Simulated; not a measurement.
# Sm4Sb4Te4, r2SCAN: a self-consistent calculation at fixed positions

Program: an electronic-structure code (development build), plane waves with its own PAW datasets. The cell is a known structure type with other elements put in, at an estimated volume. It was generated, and needn't be a real material.

## Input

Lengths are in Å, energies in eV and positions fractional. Keys for the starting density, mixing and convergence are left out.

```yaml
crystal:
  lattice:
    - [7.81228, 0.0, 0.0]
    - [0.0, 4.186205, 0.0]
    - [0.0, 0.0, 10.245798]
  atoms:
    - { symbol: Sm, position: [0.22726, 0.25, 0.34182] }
    - { symbol: Sm, position: [0.27274, 0.75, 0.84182] }
    - { symbol: Sm, position: [0.72726, 0.25, 0.15818] }
    - { symbol: Sm, position: [0.77274, 0.75, 0.65818] }
    - { symbol: Sb, position: [0.09371, 0.25, 0.03897] }
    - { symbol: Sb, position: [0.40629, 0.75, 0.53897] }
    - { symbol: Sb, position: [0.59371, 0.25, 0.46103] }
    - { symbol: Sb, position: [0.90629, 0.75, 0.96103] }
    - { symbol: Te, position: [0.08757, 0.25, 0.6491] }
    - { symbol: Te, position: [0.41243, 0.75, 0.1491] }
    - { symbol: Te, position: [0.58757, 0.25, 0.8509] }
    - { symbol: Te, position: [0.91243, 0.75, 0.3509] }
kpoints:
  mp_grid: { grid: [3, 4, 2], shift: [0.0, 0.0, 0.0] }
magnetization:
  spin_polarized: false
scf:
  occupations: { method: fermi_dirac, width: 0.0149 }
  lower_state_search: standard
hamiltonian:
  pseudopotentials: { kind: paw }
  xc: r2scan
basis:
  ecutwfc: 500
```

## Result

- Free energy: -87001.8374 eV per cell, -7250.1531 eV per atom (its zero depends on the PAW datasets)
- Energy extrapolated to zero smearing: -87001.8283 eV per cell
- Valence electrons: 188
- k-points at the start of the run: 14 (the crystal's symmetry wasn't imposed)
- Spin: not polarised

Electrons near each atom are the smooth valence density's integral over a sphere (radii in Å: Sm 1.40, Sb 1.40, Te 1.40). The spheres may overlap, only waves up to 11 Å⁻¹ are summed, and the values aren't ionic charges.

| Atom | Electrons |
|---|---|
| Sm 1 | 13.68 |
| Sm 2 | 13.68 |
| Sm 3 | 13.68 |
| Sm 4 | 13.68 |
| Sb 5 | 13.32 |
| Sb 6 | 13.32 |
| Sb 7 | 13.32 |
| Sb 8 | 13.32 |
| Te 9 | 14.20 |
| Te 10 | 14.20 |
| Te 11 | 14.20 |
| Te 12 | 14.20 |

Long-wave Fourier components of the smooth valence density, as the integral over the cell of the density times exp(-iG·r), in electrons:

| h k l | d, Å | Re | Im |
|---|---|---|---|
| 1 0 0 | 7.812 | 0.03 | 0.00 |
| 1 0 1 | 6.212 | 9.59 | 0.00 |
| 1 0 -1 | 6.212 | 9.57 | 0.00 |
| 0 0 2 | 5.123 | 7.19 | 0.00 |
| 1 0 2 | 4.284 | 5.31 | 0.00 |
| 1 0 -2 | 4.284 | -5.34 | 0.00 |
| 2 0 0 | 3.906 | -3.86 | 0.00 |
| 0 1 1 | 3.875 | -9.33 | 0.00 |
| 0 1 -1 | 3.875 | 9.28 | 0.00 |
| 2 0 1 | 3.650 | 12.9 | 0.00 |
| 2 0 -1 | 3.650 | -12.9 | 0.00 |
| 1 1 1 | 3.472 | 12.7 | 0.00 |
| 1 1 -1 | 3.472 | 12.8 | 0.00 |
| 1 -1 1 | 3.472 | -12.8 | 0.00 |

This state isn't known to be the ground state. Spin polarisation was switched off, and a magnetic state may lie much lower.
